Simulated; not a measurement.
# As2Ge2Nb2, HSE06: a self-consistent calculation at fixed positions

Program: an electronic-structure code (development build), plane waves with its own PAW datasets. The cell is a known structure type with other elements put in, at an estimated volume. It was generated, and needn't be a real material.

## Input

Lengths are in Å, energies in eV and positions fractional. Keys for the starting density, mixing and convergence are left out.

```yaml
crystal:
  lattice:
    - [3.541555, 0.0, 0.0]
    - [0.0, 3.541555, 0.0]
    - [0.0, 0.0, 8.014051]
  atoms:
    - { symbol: As, position: [0.25, 0.25, 0.6117] }
    - { symbol: As, position: [0.75, 0.75, 0.3883] }
    - { symbol: Ge, position: [0.75, 0.25, 0.0] }
    - { symbol: Ge, position: [0.25, 0.75, 0.0] }
    - { symbol: Nb, position: [0.25, 0.25, 0.2558] }
    - { symbol: Nb, position: [0.75, 0.75, 0.7442] }
kpoints:
  mp_grid: { grid: [3, 3, 1], shift: [0, 0, 0] }
magnetization:
  spin_polarized: false
scf:
  occupations: { method: fermi_dirac }
hamiltonian:
  pseudopotentials: { kind: paw }
  xc: hse06
basis:
  ecutwfc: 420
```

## Result

The hybrid ran on the mesh above. Its free energy and density were then corrected to a 5×5×3 mesh, by adding the change that a PBE run showed between the two meshes.

- Free energy: -27418.1255 eV per cell, -4569.6876 eV per atom (its zero depends on the PAW datasets)
- Valence electrons: 84
- k-points at the start of the run: 3
- Spin: not polarised

Electrons near each atom are the smooth valence density's integral over a sphere (radii in Å: As 1.40, Ge 1.40, Nb 1.40). The spheres may overlap, only waves up to 11 Å⁻¹ are summed, and the values aren't ionic charges.

| Atom | Electrons |
|---|---|
| As 1 | 14.21 |
| As 2 | 14.21 |
| Ge 3 | 13.44 |
| Ge 4 | 13.44 |
| Nb 5 | 11.39 |
| Nb 6 | 11.39 |

Long-wave Fourier components of the smooth valence density, as its integral over the cell times exp(-iG·r), in electrons:

| h k l | d, Å | Re | Im |
|---|---|---|---|
| 0 0 1 | 8.014 | 3.95 | 0.00 |
| 0 0 2 | 4.007 | 8.60 | 0.00 |
| 0 1 1 | 3.239 | -1.05 | 0.00 |
| 0 1 -1 | 3.239 | 1.05 | 0.00 |
| 1 0 1 | 3.239 | -1.05 | 0.00 |
| 1 0 -1 | 3.239 | 1.05 | 0.00 |
| 0 0 3 | 2.671 | 28.6 | 0.00 |
| 0 1 2 | 2.654 | -17.4 | 0.00 |
| 0 1 -2 | 2.654 | 17.4 | 0.00 |
| 1 0 2 | 2.654 | -17.4 | 0.00 |
| 1 0 -2 | 2.654 | 17.4 | 0.00 |
| 1 1 0 | 2.504 | -11.0 | 0.00 |
| 1 -1 0 | 2.504 | 11.0 | 0.00 |
| 1 1 1 | 2.390 | 30.0 | 0.00 |

This state isn't known to be the ground state.
